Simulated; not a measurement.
# Mg2Co4, r2SCAN with spin-orbit coupling: a self-consistent calculation at fixed positions

Program: an electronic-structure code (development build), plane waves with its own PAW datasets. The cell is a known structure type with other elements put in, at an estimated volume. It was generated, and needn't be a real material.

## Input

Lengths are in Å, energies in eV and positions fractional. Keys for the starting density, mixing and convergence are left out.

```yaml
crystal:
  lattice:
    - [0.0, 3.437721, 3.437721]
    - [3.437721, 0.0, 3.437721]
    - [3.437721, 3.437721, 0.0]
  atoms:
    - { symbol: Mg, position: [0.375, 0.375, 0.375] }
    - { symbol: Mg, position: [0.625, 0.625, 0.625] }
    - { symbol: Co, position: [0.0, 0.0, 0.0], spin: 3, spin_axis: [0.0, 0.70711, 0.70711] }
    - { symbol: Co, position: [0.5, 0.0, 0.0], spin: 3, spin_axis: [0.0, 0.70711, 0.70711] }
    - { symbol: Co, position: [0.0, 0.0, 0.5], spin: 3, spin_axis: [0.0, 0.70711, 0.70711] }
    - { symbol: Co, position: [0.0, 0.5, 0.0], spin: 3, spin_axis: [0.0, 0.70711, 0.70711] }
kpoints:
  mp_grid: { grid: [5, 5, 5], shift: [0.0, 0.0, 0.0] }
magnetization:
  noncollinear: true
  spin_orbit: true
scf:
  occupations: { method: cold, width: 0.0455 }
hamiltonian:
  pseudopotentials: { kind: paw_fr }
  xc: r2scan
basis:
  ecutwfc: 500
```

## Result

- Free energy: -24373.1616 eV per cell, -4062.1936 eV per atom (its zero depends on the PAW datasets)
- Energy extrapolated to zero smearing: -24373.1615 eV per cell
- Valence electrons: 88
- k-points at the start of the run: 27
- Spin: spinor wavefunctions
- Total spin moment of the cell: about (0.0, 4.2, 4.2) μB

Electrons near each atom are the smooth valence density's integral over a sphere (radii in Å: Mg 1.40, Co 1.39). The spheres may overlap, only waves up to 11 Å⁻¹ are summed, and the values aren't ionic charges. The spin moments are the program's own, under a smooth weight round each atom that overlaps its neighbours', so an atom can show some of a neighbour's spin and they needn't add up to the total.

| Atom | Electrons | Spin moment (x, y, z), μB |
|---|---|---|
| Mg 1 | 9.05 | 0.00, -0.09, -0.09 |
| Mg 2 | 9.05 | 0.00, -0.09, -0.09 |
| Co 3 | 16.91 | 0.00, 1.18, 1.18 |
| Co 4 | 16.91 | 0.00, 1.18, 1.18 |
| Co 5 | 16.91 | 0.00, 1.18, 1.18 |
| Co 6 | 16.91 | 0.00, 1.18, 1.18 |

Long-wave Fourier components of the smooth valence density, as the integral over the cell of the density times exp(-iG·r), in electrons:

| h k l | d, Å | Re | Im |
|---|---|---|---|
| 0 1 0 | 3.970 | 17.1 | 0.00 |
| 1 0 0 | 3.970 | 17.1 | 0.00 |
| 1 1 1 | 3.970 | -17.1 | 0.00 |
| 0 0 1 | 3.970 | 17.1 | 0.00 |
| 0 1 -1 | 2.431 | 12.8 | 0.00 |
| 1 0 -1 | 2.431 | 12.8 | 0.00 |
| 1 1 2 | 2.431 | -12.8 | 0.00 |
| 1 2 1 | 2.431 | -12.8 | 0.00 |
| 1 -1 0 | 2.431 | 12.8 | 0.00 |
| 2 1 1 | 2.431 | -12.8 | 0.00 |
| 0 2 1 | 2.073 | 27.9 | 0.00 |
| 1 2 2 | 2.073 | 27.9 | 0.00 |
| 2 0 1 | 2.073 | 27.9 | 0.00 |
| 2 1 2 | 2.073 | 27.9 | 0.00 |

This state isn't known to be the ground state.
